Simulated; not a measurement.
# S7CrP2K, a composed functional +U: a self-consistent calculation at fixed positions

Program: an electronic-structure code (development build), plane waves with its own PAW datasets. The cell is a known structure type with other elements put in, at an estimated volume. It was generated, and needn't be a real material.

## Input

Lengths are in Å, energies in eV and positions fractional. Keys for the starting density, mixing and convergence are left out.

```yaml
crystal:
  lattice:
    - [4.225802, 4.730213, 0.0]
    - [4.225802, -4.730213, 0.0]
    - [0.938663, 0.0, -6.184727]
  atoms:
    - { symbol: S, position: [0.68501, 0.63181, 0.2895] }
    - { symbol: S, position: [0.36819, 0.31499, 0.7105] }
    - { symbol: S, position: [0.014, 0.986, 0.0] }
    - { symbol: S, position: [0.8589, 0.5259, 0.8233] }
    - { symbol: S, position: [0.4741, 0.1411, 0.1767] }
    - { symbol: S, position: [0.181, 0.5426, 0.2334] }
    - { symbol: S, position: [0.4574, 0.819, 0.7666] }
    - { symbol: Cr, position: [0.5, 0.5, 0.0] }
    - { symbol: P, position: [0.94832, 0.65352, 0.0836] }
    - { symbol: P, position: [0.34648, 0.05168, 0.9164] }
    - { symbol: K, position: [0.893, 0.107, 0.5] }
kpoints:
  mp_grid: { grid: [3, 3, 3], shift: [0.0, 0.0, 0.5] }
magnetization:
  spin_polarized: false
scf:
  occupations: { method: fermi_dirac }
  lower_state_search: "off"
hamiltonian:
  pseudopotentials: { kind: paw }
  xc: { exchange: r2scan, correlation: pbe }
  hubbard:
    projectors: all-electron-ortho-atomic
    sites: [{ species: Cr, l: d, u_eff: 6.29 }]
basis:
  ecutwfc: 500
```

## Result

- Free energy: -12785.6606 eV per cell, -1162.3328 eV per atom (its zero depends on the PAW datasets)
- Energy extrapolated to zero smearing: -12785.6001 eV per cell
- Valence electrons: 75
- k-points at the start of the run: 10
- Spin: not polarised

Electrons near each atom are the smooth valence density's integral over a sphere (radii in Å: S 1.32, Cr 1.40, P 1.39, K 1.40). The spheres may overlap, only waves up to 11 Å⁻¹ are summed, and the values aren't ionic charges.

| Atom | Electrons |
|---|---|
| S 1 | 5.56 |
| S 2 | 5.56 |
| S 3 | 5.59 |
| S 4 | 5.56 |
| S 5 | 5.56 |
| S 6 | 5.57 |
| S 7 | 5.57 |
| Cr 8 | 13.32 |
| P 9 | 5.82 |
| P 10 | 5.82 |
| K 11 | 7.80 |

Eigenvalues of the Hubbard occupation matrices (for one spin):

- Cr 8 3d: 0.07 0.18 0.25 0.86 0.98

Long-wave Fourier components of the smooth valence density, as its integral over the cell times exp(-iG·r), in electrons:

| h k l | d, Å | Re | Im |
|---|---|---|---|
| 0 1 0 | 6.263 | -10.0 | -0.44 |
| 1 0 0 | 6.263 | -10.0 | 0.44 |
| 0 0 1 | 6.185 | 19.4 | 0.00 |
| 1 -1 0 | 4.730 | 13.7 | -3.85 |
| 0 1 1 | 4.671 | -9.07 | 8.57 |
| 1 0 1 | 4.671 | -9.07 | -8.57 |
| 1 1 0 | 4.178 | 6.23 | 0.00 |
| 0 1 -1 | 4.172 | -13.2 | 2.12 |
| 1 0 -1 | 4.172 | -13.2 | -2.12 |
| 1 -1 1 | 3.757 | 7.85 | -12.0 |
| 1 -1 -1 | 3.757 | 7.85 | -12.0 |
| 1 1 1 | 3.732 | 9.24 | 0.00 |
| 1 1 -1 | 3.244 | -1.71 | 0.00 |
| 0 2 0 | 3.131 | 14.7 | -11.0 |

This state isn't known to be the ground state.
